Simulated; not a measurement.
# In2Au4Pr2, PBE +U: a self-consistent calculation at fixed positions

Program: an electronic-structure code (development build), plane waves with its own PAW datasets. The cell is strained, with displaced atoms. It was generated, and needn't be a real material.

## Input

Lengths are in Å, energies in eV and positions fractional. Keys for the starting density, mixing and convergence are left out.

```yaml
crystal:
  lattice:
    - [-3.483196, 6.963049, 3.481022]
    - [3.482378, -0.001003, 3.482209]
    - [3.482719, 3.481957, -0.001343]
  atoms:
    - { symbol: In, position: [0.008595, 0.95955, 0.018549] }
    - { symbol: In, position: [0.491552, 0.515318, 0.01058] }
    - { symbol: Au, position: [0.111906, 0.350557, 0.268184] }
    - { symbol: Au, position: [0.61994, 0.874743, 0.228923] }
    - { symbol: Au, position: [0.389413, 0.119868, 0.735118] }
    - { symbol: Au, position: [0.878176, 0.620461, 0.721756] }
    - { symbol: Pr, position: [0.25022, 0.771962, 0.477976], spin: 2.0 }
    - { symbol: Pr, position: [0.764261, 0.267034, 0.466843], spin: -2.0 }
kpoints:
  mp_grid: { grid: [3, 4, 5], shift: [0.0, 0.0, 0.0] }
magnetization:
  spin_polarized: true
scf:
  occupations: { method: fermi_dirac }
hamiltonian:
  pseudopotentials: { kind: paw }
  xc: pbe
  hubbard:
    projectors: all-electron-ortho-atomic
    sites: [{ species: Pr, l: f, u_eff: 5.81 }]
basis:
  ecutwfc: 420
```

## Result

- Free energy: -77665.3368 eV per cell, -9708.1671 eV per atom (its zero depends on the PAW datasets)
- Energy extrapolated to zero smearing: -77665.2787 eV per cell
- Valence electrons: 128
- k-points at the start of the run: 31
- Spin: collinear
- Total spin moment of the cell: about 0.0 μB

Electrons near each atom are the smooth valence density's integral over a sphere (radii in Å: In 1.40, Au 1.40, Pr 1.40). The spheres may overlap, only waves up to 11 Å⁻¹ are summed, and the values aren't ionic charges. The spin moments are the program's own, from other spheres that don't overlap.

| Atom | Electrons | Spin moment, μB |
|---|---|---|
| In 1 | 11.51 | 0.00 |
| In 2 | 11.49 | 0.00 |
| Au 3 | 17.98 | 0.00 |
| Au 4 | 17.90 | 0.00 |
| Au 5 | 17.93 | 0.00 |
| Au 6 | 17.94 | 0.00 |
| Pr 7 | 10.49 | 1.98 |
| Pr 8 | 10.51 | -1.96 |

Long-wave Fourier components of the smooth valence density, as its integral over the cell times exp(-iG·r), in electrons:

| h k l | d, Å | Re | Im |
|---|---|---|---|
| 1 0 0 | 8.041 | 0.76 | 0.28 |
| 0 1 0 | 4.200 | 1.73 | 1.89 |
| 1 0 1 | 4.200 | -3.92 | -1.35 |
| 0 1 1 | 4.200 | 1.08 | 3.20 |
| 0 0 1 | 4.022 | -0.40 | -4.48 |
| 1 -1 0 | 4.022 | 0.72 | -2.58 |
| 2 0 0 | 4.021 | 9.49 | 1.39 |
| 1 1 1 | 4.020 | 2.02 | -0.36 |
| 1 -1 -1 | 3.483 | -22.0 | 5.48 |
| 1 1 0 | 3.483 | -22.2 | -3.84 |
| 2 0 1 | 3.482 | -22.1 | -4.34 |
| 1 0 -1 | 3.196 | -3.75 | 2.11 |
| 2 -1 0 | 3.196 | 0.28 | -3.83 |
| 2 1 1 | 3.195 | 1.29 | 2.78 |

This state isn't known to be the ground state. An open f shell has many self-consistent states, and a run often ends in a higher one.
